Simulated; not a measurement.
# Zn3Ge2S8K2, a composed functional: a self-consistent calculation at fixed positions

Program: an electronic-structure code (development build), plane waves with its own PAW datasets. The cell is a known structure type with other elements put in, at an estimated volume. It was generated, and needn't be a real material.

## Input

Lengths are in Å, energies in eV and positions fractional. Keys for the starting density, mixing and convergence are left out.

```yaml
crystal:
  lattice:
    - [4.582273, 3.992941, 0.0]
    - [4.582273, -3.992941, 0.0]
    - [0.746217, 0.0, -9.200241]
  atoms:
    - { symbol: Zn, position: [0.63938, 0.36062, 0.5] }
    - { symbol: Zn, position: [0.15704, 0.84296, 0.5] }
    - { symbol: Zn, position: [0.47977, 0.52023, 0.0] }
    - { symbol: Ge, position: [0.10308, 0.42846, 0.27003] }
    - { symbol: Ge, position: [0.57154, 0.89692, 0.72997] }
    - { symbol: S, position: [0.226, 0.2706, 0.4598] }
    - { symbol: S, position: [0.7294, 0.774, 0.5402] }
    - { symbol: S, position: [0.248, 0.2766, 0.0777] }
    - { symbol: S, position: [0.7234, 0.752, 0.9223] }
    - { symbol: S, position: [0.7606, 0.3964, 0.2591] }
    - { symbol: S, position: [0.6036, 0.2394, 0.7409] }
    - { symbol: S, position: [0.1622, 0.7646, 0.2555] }
    - { symbol: S, position: [0.2354, 0.8378, 0.7445] }
    - { symbol: K, position: [0.6326, 0.936, 0.2286] }
    - { symbol: K, position: [0.064, 0.3674, 0.7714] }
kpoints:
  mp_grid: { grid: [3, 3, 2], shift: [0.5, 0.5, 0.0] }
magnetization:
  spin_polarized: false
scf:
  occupations: { method: gaussian, width: 0.0564 }
  lower_state_search: "off"
hamiltonian:
  pseudopotentials: { kind: paw }
  xc: { exchange: pbe, correlation: lda }
basis:
  ecutwfc: 420
```

## Result

- Free energy: -29195.3020 eV per cell, -1946.3535 eV per atom (its zero depends on the PAW datasets)
- Energy extrapolated to zero smearing: -29195.3020 eV per cell
- Valence electrons: 130
- k-points at the start of the run: 8
- Spin: not polarised

Electrons near each atom are the smooth valence density's integral over a sphere (radii in Å: Zn 1.40, Ge 1.40, S 1.32, K 1.40). The spheres may overlap, only waves up to 11 Å⁻¹ are summed, and the values aren't ionic charges.

| Atom | Electrons |
|---|---|
| Zn 1 | 11.17 |
| Zn 2 | 11.13 |
| Zn 3 | 11.22 |
| Ge 4 | 13.87 |
| Ge 5 | 13.87 |
| S 6 | 5.54 |
| S 7 | 5.54 |
| S 8 | 5.52 |
| S 9 | 5.52 |
| S 10 | 5.54 |
| S 11 | 5.54 |
| S 12 | 5.51 |
| S 13 | 5.51 |
| K 14 | 7.88 |
| K 15 | 7.88 |

Long-wave Fourier components of the smooth valence density, as its integral over the cell times exp(-iG·r), in electrons:

| h k l | d, Å | Re | Im |
|---|---|---|---|
| 0 0 1 | 9.200 | -14.4 | 0.00 |
| 0 1 0 | 6.012 | -12.2 | 2.82 |
| 1 0 0 | 6.012 | -12.2 | -2.82 |
| 0 1 1 | 5.160 | -18.0 | 15.8 |
| 1 0 1 | 5.160 | -18.0 | -15.8 |
| 0 1 -1 | 4.915 | -1.09 | -15.1 |
| 1 0 -1 | 4.915 | -1.09 | 15.1 |
| 0 0 2 | 4.600 | -10.2 | 0.00 |
| 1 1 0 | 4.567 | -9.50 | 0.00 |
| 1 1 1 | 4.229 | -1.12 | 0.00 |
| 1 -1 0 | 3.993 | -6.58 | 8.71 |
| 1 1 -1 | 3.965 | -15.1 | 0.00 |
| 0 1 2 | 3.751 | -8.37 | -6.33 |
| 1 0 2 | 3.751 | -8.37 | 6.33 |

This state isn't known to be the ground state.
